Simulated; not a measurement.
# Te6Ba2YRu, PBE: a self-consistent calculation at fixed positions

Program: an electronic-structure code (development build), plane waves with its own PAW datasets. The cell is a known structure type with other elements put in, then strained and with its atoms displaced. It was generated, and needn't be a real material.

## Input

Lengths are in Å, energies in eV and positions fractional. Keys for the starting density, mixing and convergence are left out.

```yaml
crystal:
  lattice:
    - [-0.01553, 5.080662, 5.132447]
    - [5.133013, -0.099932, 5.216849]
    - [5.128076, 5.160127, -0.094995]
  atoms:
    - { symbol: Te, position: [0.736928, 0.287154, 0.251349] }
    - { symbol: Te, position: [0.274119, 0.735177, 0.265964] }
    - { symbol: Te, position: [0.259546, 0.732459, 0.726332] }
    - { symbol: Te, position: [0.745223, 0.274718, 0.72081] }
    - { symbol: Te, position: [0.274027, 0.265283, 0.738577] }
    - { symbol: Te, position: [0.715442, 0.739064, 0.265574] }
    - { symbol: Ba, position: [0.238965, 0.254058, 0.258906] }
    - { symbol: Ba, position: [0.754851, 0.765848, 0.754266] }
    - { symbol: "Y", position: [0.999114, 0.99757, 0.996602] }
    - { symbol: Ru, position: [0.509339, 0.494752, 0.491321] }
kpoints:
  mp_grid: { grid: [3, 3, 3], shift: [0.0, 0.0, 0.0] }
magnetization:
  spin_polarized: false
scf:
  occupations: { method: fermi_dirac }
  lower_state_search: "off"
hamiltonian:
  pseudopotentials: { kind: paw }
  xc: pbe
basis:
  ecutwfc: 420
```

## Result

- Free energy: -63510.4634 eV per cell, -6351.0463 eV per atom (its zero depends on the PAW datasets)
- Energy extrapolated to zero smearing: -63510.3208 eV per cell
- Valence electrons: 143
- k-points at the start of the run: 14
- Spin: not polarised

Electrons near each atom are the smooth valence density's integral over a sphere (radii in Å: Te 1.40, Ba 1.40, Y 1.40, Ru 1.40). The spheres may overlap, only waves up to 11 Å⁻¹ are summed, and the values aren't ionic charges.

| Atom | Electrons |
|---|---|
| Te 1 | 14.45 |
| Te 2 | 14.38 |
| Te 3 | 14.37 |
| Te 4 | 14.38 |
| Te 5 | 14.35 |
| Te 6 | 14.40 |
| Ba 7 | 7.36 |
| Ba 8 | 7.36 |
| Y 9 | 9.21 |
| Ru 10 | 16.35 |

Long-wave Fourier components of the smooth valence density, as its integral over the cell times exp(-iG·r), in electrons:

| h k l | d, Å | Re | Im |
|---|---|---|---|
| 0 1 0 | 6.049 | -14.9 | 0.06 |
| 0 0 1 | 6.041 | -13.7 | -0.82 |
| 1 0 0 | 5.920 | -13.8 | 0.84 |
| 1 1 1 | 5.897 | -18.9 | 0.08 |
| 1 1 0 | 5.220 | 35.3 | -3.82 |
| 1 0 1 | 5.168 | 35.1 | 3.60 |
| 0 1 1 | 5.138 | 35.3 | 2.21 |
| 0 1 -1 | 3.738 | 6.09 | -1.80 |
| 1 0 -1 | 3.666 | 5.85 | -2.75 |
| 1 2 1 | 3.658 | 6.83 | -1.02 |
| 1 -1 0 | 3.651 | 5.95 | -0.26 |
| 1 1 2 | 3.636 | 6.16 | -1.67 |
| 2 1 1 | 3.611 | 6.59 | 1.61 |
| 1 1 -1 | 3.171 | -0.16 | 1.44 |

This state isn't known to be the ground state.
